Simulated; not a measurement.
# O4TbBi2I, PBE: a self-consistent calculation at fixed positions

Program: an electronic-structure code (development build), plane waves with its own PAW datasets. The cell is strained, with displaced atoms. It was generated, and needn't be a real material.

## Input

Lengths are in Å, energies in eV and positions fractional. Keys for the starting density, mixing and convergence are left out.

```yaml
crystal:
  lattice:
    - [3.836945, 0.072791, -0.075549]
    - [0.072791, 4.099256, -0.011066]
    - [-0.184809, -0.027069, 9.73137]
  atoms:
    - { symbol: O, position: [0.493552, 0.982496, 0.860751] }
    - { symbol: O, position: [0.993039, 0.518207, 0.850243] }
    - { symbol: O, position: [0.484727, 0.952642, 0.139712] }
    - { symbol: O, position: [0.030058, 0.502499, 0.160072] }
    - { symbol: Tb, position: [0.019385, 0.991079, 0.992149] }
    - { symbol: Bi, position: [0.515176, 0.506538, 0.736532] }
    - { symbol: Bi, position: [0.503682, 0.506305, 0.25389] }
    - { symbol: I, position: [0.050029, 0.971203, 0.496792] }
kpoints:
  mp_grid: { grid: [5, 5, 2], shift: [0.0, 0.5, 0.5] }
magnetization:
  spin_polarized: true
scf:
  occupations: { method: gaussian, width: 0.2116 }
hamiltonian:
  pseudopotentials: { kind: paw }
  xc: pbe
basis:
  ecutwfc: 420
```

## Result

- Free energy: -44523.6404 eV per cell, -5565.4551 eV per atom (its zero depends on the PAW datasets)
- Energy extrapolated to zero smearing: -44523.6014 eV per cell
- Valence electrons: 90
- k-points at the start of the run: 25
- Spin: collinear
- Total spin moment of the cell: about 6.0 μB

Electrons near each atom are the smooth valence density's integral over a sphere (radii in Å: O 0.95, Tb 1.40, Bi 1.40, I 1.40). The spheres may overlap, only waves up to 11 Å⁻¹ are summed, and the values aren't ionic charges. The spin moments are the program's own, from other spheres that don't overlap.

| Atom | Electrons | Spin moment, μB |
|---|---|---|
| O 1 | 5.67 | 0.02 |
| O 2 | 5.69 | 0.00 |
| O 3 | 5.68 | 0.02 |
| O 4 | 5.73 | 0.01 |
| Tb 5 | 16.75 | 5.82 |
| Bi 6 | 12.69 | 0.00 |
| Bi 7 | 12.88 | 0.00 |
| I 8 | 15.12 | 0.00 |

Long-wave Fourier components of the smooth valence density, as its integral over the cell times exp(-iG·r), in electrons:

| h k l | d, Å | Re | Im |
|---|---|---|---|
| 0 0 1 | 9.726 | 14.3 | 0.25 |
| 0 0 2 | 4.863 | 0.47 | 0.96 |
| 0 1 0 | 4.097 | 6.00 | 6.66 |
| 1 0 0 | 3.833 | 5.61 | -5.69 |
| 0 1 -1 | 3.782 | 3.08 | -0.56 |
| 0 1 1 | 3.770 | 3.68 | 1.11 |
| 1 0 -1 | 3.614 | 3.94 | 0.76 |
| 1 0 1 | 3.520 | 0.40 | 1.47 |
| 0 0 3 | 3.242 | -13.4 | 2.37 |
| 0 1 -2 | 3.140 | 39.9 | -1.08 |
| 0 1 2 | 3.127 | 40.4 | 3.94 |
| 1 0 -2 | 3.068 | 36.5 | -7.85 |
| 1 0 2 | 2.955 | 33.5 | -2.32 |
| 1 1 0 | 2.852 | 18.3 | -4.62 |

This state isn't known to be the ground state. An open f shell has many self-consistent states, and a run often ends in a higher one.
